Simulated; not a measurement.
# Bi2O4BrNi, B3LYP: a self-consistent calculation at fixed positions

Program: an electronic-structure code (development build), plane waves with its own PAW datasets. The cell is a crystal's, with a point defect. It was generated, and needn't be a real material.

## Input

Lengths are in Å, energies in eV and positions fractional. Keys for the starting density, mixing and convergence are left out.

```yaml
crystal:
  lattice:
    - [3.616066, -0.019524, 0.06001]
    - [-0.019524, 3.573402, 0.051412]
    - [0.142136, 0.121769, 8.518901]
  atoms:
    - { symbol: Bi, position: [0.522766, 0.490767, 0.730192] }
    - { symbol: Bi, position: [0.509886, 0.49252, 0.257551] }
    - { symbol: O, position: [0.488546, 0.028373, 0.843337] }
    - { symbol: O, position: [0.9974, 0.533158, 0.850077] }
    - { symbol: O, position: [0.447873, 0.018739, 0.140942] }
    - { symbol: O, position: [0.977049, 0.49676, 0.150842] }
    - { symbol: Br, position: [0.005928, 0.997882, 0.492106] }
    - { symbol: Ni, position: [0.005052, 0.992364, 0.011771] }
kpoints:
  mp_grid: { grid: [3, 3, 1], shift: [0, 0, 0] }
magnetization:
  spin_polarized: false
scf:
  occupations: { method: fermi_dirac, width: 0.0127 }
hamiltonian:
  pseudopotentials: { kind: paw }
  xc: b3lyp
basis:
  ecutwfc: 420
```

## Result

The hybrid ran on the mesh above. Its free energy and density were then corrected to a 5×5×2 mesh, by adding the change that a BLYP run showed between the two meshes.

- Free energy: -35732.8998 eV per cell, -4466.6125 eV per atom (its zero depends on the PAW datasets)
- Valence electrons: 79
- k-points at the start of the run: 5
- Spin: not polarised

Electrons near each atom are the smooth valence density's integral over a sphere (radii in Å: Bi 1.40, O 0.95, Br 1.40, Ni 1.38). The spheres may overlap, only waves up to 11 Å⁻¹ are summed, and the values aren't ionic charges.

| Atom | Electrons |
|---|---|
| Bi 1 | 13.29 |
| Bi 2 | 13.38 |
| O 3 | 5.84 |
| O 4 | 5.77 |
| O 5 | 5.83 |
| O 6 | 5.88 |
| Br 7 | 6.21 |
| Ni 8 | 17.41 |

Long-wave Fourier components of the smooth valence density, as its integral over the cell times exp(-iG·r), in electrons:

| h k l | d, Å | Re | Im |
|---|---|---|---|
| 0 0 1 | 8.513 | 22.2 | -1.32 |
| 0 0 2 | 4.256 | -7.12 | -3.61 |
| 1 0 0 | 3.614 | 0.16 | 0.09 |
| 0 1 0 | 3.572 | -0.16 | -0.72 |
| 1 0 1 | 3.368 | 11.2 | -2.76 |
| 0 1 1 | 3.328 | 11.8 | -0.39 |
| 1 0 -1 | 3.288 | 13.5 | 0.34 |
| 0 1 -1 | 3.260 | 12.8 | 1.12 |
| 0 0 3 | 2.838 | -2.24 | -3.97 |
| 1 0 2 | 2.802 | 29.2 | -2.24 |
| 0 1 2 | 2.776 | 29.0 | 0.71 |
| 1 0 -2 | 2.711 | 28.8 | -1.12 |
| 0 1 -2 | 2.698 | 29.5 | 2.22 |
| 1 -1 0 | 2.555 | 11.8 | -7.22 |

This state isn't known to be the ground state.
